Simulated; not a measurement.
# BiYb3, r2SCAN: a self-consistent calculation at fixed positions

Program: an electronic-structure code (development build), plane waves with its own PAW datasets. The cell is a known structure type with other elements put in, at an estimated volume. It was generated, and needn't be a real material.

## Input

Lengths are in Å, energies in eV and positions fractional. Keys for the starting density, mixing and convergence are left out.

```yaml
crystal:
  lattice:
    - [4.656441, 0.0, 0.0]
    - [0.0, 4.656441, 0.0]
    - [0.0, 0.0, 4.656441]
  atoms:
    - { symbol: Bi, position: [0.0, 0.0, 0.0] }
    - { symbol: Yb, position: [0.0, 0.5, 0.5] }
    - { symbol: Yb, position: [0.5, 0.0, 0.5] }
    - { symbol: Yb, position: [0.5, 0.5, 0.0] }
kpoints:
  mp_grid: { grid: [4, 4, 4], shift: [0.0, 0.0, 0.0] }
magnetization:
  spin_polarized: false
scf:
  occupations: { method: fermi_dirac, width: 0.0242 }
  lower_state_search: "off"
hamiltonian:
  pseudopotentials: { kind: paw }
  xc: r2scan
basis:
  ecutwfc: 500
```

## Result

- Free energy: -53830.3424 eV per cell, -13457.5856 eV per atom (its zero depends on the PAW datasets)
- Energy extrapolated to zero smearing: -53830.3361 eV per cell
- Valence electrons: 87
- k-points at the start of the run: 10
- Spin: not polarised

Electrons near each atom are the smooth valence density's integral over a sphere (radii in Å: Bi 1.40, Yb 1.40). The spheres may overlap, only waves up to 11 Å⁻¹ are summed, and the values aren't ionic charges.

| Atom | Electrons |
|---|---|
| Bi 1 | 13.08 |
| Yb 2 | 22.19 |
| Yb 3 | 22.19 |
| Yb 4 | 22.19 |

Long-wave Fourier components of the smooth valence density, as its integral over the cell times exp(-iG·r), in electrons:

| h k l | d, Å | Re | Im |
|---|---|---|---|
| 0 0 1 | 4.656 | -8.85 | 0.00 |
| 0 1 0 | 4.656 | -8.85 | 0.00 |
| 1 0 0 | 4.656 | -8.85 | 0.00 |
| 0 1 1 | 3.293 | -8.46 | 0.00 |
| 0 1 -1 | 3.293 | -8.46 | 0.00 |
| 1 0 1 | 3.293 | -8.46 | 0.00 |
| 1 0 -1 | 3.293 | -8.46 | 0.00 |
| 1 1 0 | 3.293 | -8.46 | 0.00 |
| 1 -1 0 | 3.293 | -8.46 | 0.00 |
| 1 1 1 | 2.688 | 52.9 | 0.00 |
| 1 1 -1 | 2.688 | 52.9 | 0.00 |
| 1 -1 1 | 2.688 | 52.9 | 0.00 |
| 1 -1 -1 | 2.688 | 52.9 | 0.00 |
| 0 0 2 | 2.328 | 47.1 | 0.00 |

This state isn't known to be the ground state.
